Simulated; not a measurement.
# Sr2V2O6, PBE +U: a self-consistent calculation at fixed positions

Program: an electronic-structure code (development build), plane waves with its own PAW datasets. The cell matches entry 1512119 of the Crystallography Open Database, at 0.963 times its volume per atom.

## Input

Lengths are in Å, energies in eV and positions fractional. Keys for the starting density, mixing and convergence are left out.

```yaml
crystal:
  lattice:
    - [3.79248928, 0.0, 3.79248928]
    - [0.0, 3.79248928, 0.0]
    - [3.79248928, 0.0, -3.79248928]
  atoms:
    - { symbol: Sr, position: [0.0, 0.5, 0.5] }
    - { symbol: Sr, position: [0.5, 0.5, 0.0] }
    - { symbol: V, position: [0.0, 0.0, 0.0] }
    - { symbol: V, position: [0.5, 0.0, 0.5] }
    - { symbol: O, position: [0.25, 0.0, 0.25] }
    - { symbol: O, position: [0.75, 0.0, 0.75] }
    - { symbol: O, position: [0.0, 0.5, 0.0] }
    - { symbol: O, position: [0.5, 0.5, 0.5] }
    - { symbol: O, position: [0.25, 0.0, 0.75] }
    - { symbol: O, position: [0.75, 0.0, 0.25] }
kpoints:
  mp_grid: { grid: [4, 5, 4], shift: [0.0, 0.0, 0.0] }
magnetization:
  spin_polarized: true
scf:
  occupations: { method: methfessel_paxton, width: 0.0724 }
hamiltonian:
  pseudopotentials: { kind: paw }
  xc: pbe
  hubbard:
    projectors: all-electron-ortho-atomic
    sites: [{ species: V, l: d, u_eff: 5.03 }]
basis:
  ecutwfc: 420
```

## Result

- Free energy: -16320.6708 eV per cell, -1632.0671 eV per atom (its zero depends on the PAW datasets)
- Energy extrapolated to zero smearing: -16320.6708 eV per cell
- Valence electrons: 82
- k-points at the start of the run: 42 (the crystal's symmetry wasn't imposed)
- Spin: collinear
- Total spin moment of the cell: about 2.0 μB

Electrons near each atom are the smooth valence density's integral over a sphere (radii in Å: Sr 1.40, V 1.40, O 0.95). The spheres may overlap, only waves up to 11 Å⁻¹ are summed, and the values aren't ionic charges. The spin moments are the program's own, from other spheres that don't overlap.

| Atom | Electrons | Spin moment, μB |
|---|---|---|
| Sr 1 | 8.13 | 0.00 |
| Sr 2 | 8.13 | 0.00 |
| V 3 | 13.67 | 0.82 |
| V 4 | 13.67 | 0.82 |
| O 5 | 5.80 | -0.02 |
| O 6 | 5.80 | -0.02 |
| O 7 | 5.80 | -0.01 |
| O 8 | 5.80 | -0.01 |
| O 9 | 5.80 | -0.02 |
| O 10 | 5.80 | -0.02 |

Long-wave Fourier components of the smooth valence density, as its integral over the cell times exp(-iG·r), in electrons:

| h k l | d, Å | Re | Im |
|---|---|---|---|
| 0 1 0 | 3.792 | 17.1 | 0.00 |
| 1 0 1 | 3.792 | 17.1 | 0.00 |
| 1 0 -1 | 3.792 | 17.1 | 0.00 |
| 0 1 1 | 3.097 | -0.06 | 0.00 |
| 0 1 -1 | 3.097 | 0.06 | 0.00 |
| 0 0 2 | 2.682 | 14.5 | 0.00 |
| 1 1 1 | 2.682 | 14.5 | 0.00 |
| 1 1 -1 | 2.682 | 14.5 | 0.00 |
| 1 -1 1 | 2.682 | 14.6 | 0.00 |
| 1 -1 -1 | 2.682 | 14.6 | 0.00 |
| 2 0 0 | 2.682 | 14.7 | 0.00 |
| 1 0 2 | 2.399 | 0.06 | 0.00 |
| 1 0 -2 | 2.399 | -0.06 | 0.00 |
| 2 0 1 | 2.399 | 0.06 | 0.00 |

This state isn't known to be the ground state.
